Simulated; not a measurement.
# Tb2Cd6, BLYP: a self-consistent calculation at fixed positions

Program: an electronic-structure code (development build), plane waves with its own PAW datasets. The cell is strained, with displaced atoms. It was generated, and needn't be a real material.

## Input

Lengths are in Å, energies in eV and positions fractional. Keys for the starting density, mixing and convergence are left out.

```yaml
crystal:
  lattice:
    - [6.42264, -0.292597, 0.261567]
    - [-3.464717, 5.659143, -0.030613]
    - [0.195629, 0.086509, 4.842212]
  atoms:
    - { symbol: Tb, position: [0.367874, 0.610275, 0.258271] }
    - { symbol: Tb, position: [0.692559, 0.325538, 0.718881] }
    - { symbol: Cd, position: [0.830186, 0.635361, 0.236349] }
    - { symbol: Cd, position: [0.128327, 0.800953, 0.712135] }
    - { symbol: Cd, position: [0.34865, 0.155175, 0.273857] }
    - { symbol: Cd, position: [0.179826, 0.362247, 0.760784] }
    - { symbol: Cd, position: [0.764473, 0.12241, 0.271443] }
    - { symbol: Cd, position: [0.693303, 0.85246, 0.775195] }
kpoints:
  mp_grid: { grid: [4, 4, 4], shift: [0.5, 0.5, 0.5] }
magnetization:
  spin_polarized: false
scf:
  occupations: { method: gaussian, width: 0.2274 }
  lower_state_search: "off"
hamiltonian:
  pseudopotentials: { kind: paw }
  xc: blyp
basis:
  ecutwfc: 420
```

## Result

- Free energy: -69540.0465 eV per cell, -8692.5058 eV per atom (its zero depends on the PAW datasets)
- Energy extrapolated to zero smearing: -69539.7338 eV per cell
- Valence electrons: 158
- k-points at the start of the run: 32
- Spin: not polarised

Electrons near each atom are the smooth valence density's integral over a sphere (radii in Å: Tb 1.40, Cd 1.40). The spheres may overlap, only waves up to 11 Å⁻¹ are summed, and the values aren't ionic charges.

| Atom | Electrons |
|---|---|
| Tb 1 | 17.09 |
| Tb 2 | 17.10 |
| Cd 3 | 18.96 |
| Cd 4 | 18.92 |
| Cd 5 | 18.93 |
| Cd 6 | 18.96 |
| Cd 7 | 19.01 |
| Cd 8 | 18.94 |

Long-wave Fourier components of the smooth valence density, as its integral over the cell times exp(-iG·r), in electrons:

| h k l | d, Å | Re | Im |
|---|---|---|---|
| 1 -1 0 | 5.760 | -0.45 | 0.10 |
| 0 1 0 | 5.492 | -4.10 | -0.23 |
| 1 0 0 | 5.309 | -3.01 | 9.56 |
| 0 0 1 | 4.827 | -7.32 | -0.57 |
| 1 -1 1 | 3.801 | -0.76 | 3.76 |
| 1 0 1 | 3.742 | 4.45 | 19.0 |
| 0 1 1 | 3.703 | -8.03 | 2.75 |
| 1 -1 -1 | 3.606 | 12.9 | 9.50 |
| 0 1 -1 | 3.553 | 3.60 | 4.99 |
| 1 0 -1 | 3.422 | -3.94 | -12.5 |
| 1 -2 0 | 3.313 | -7.68 | -10.2 |
| 2 -1 0 | 3.193 | -4.64 | -20.1 |
| 1 1 0 | 3.055 | -7.15 | 19.8 |
| 2 -2 0 | 2.880 | -56.5 | 15.1 |

This state isn't known to be the ground state.
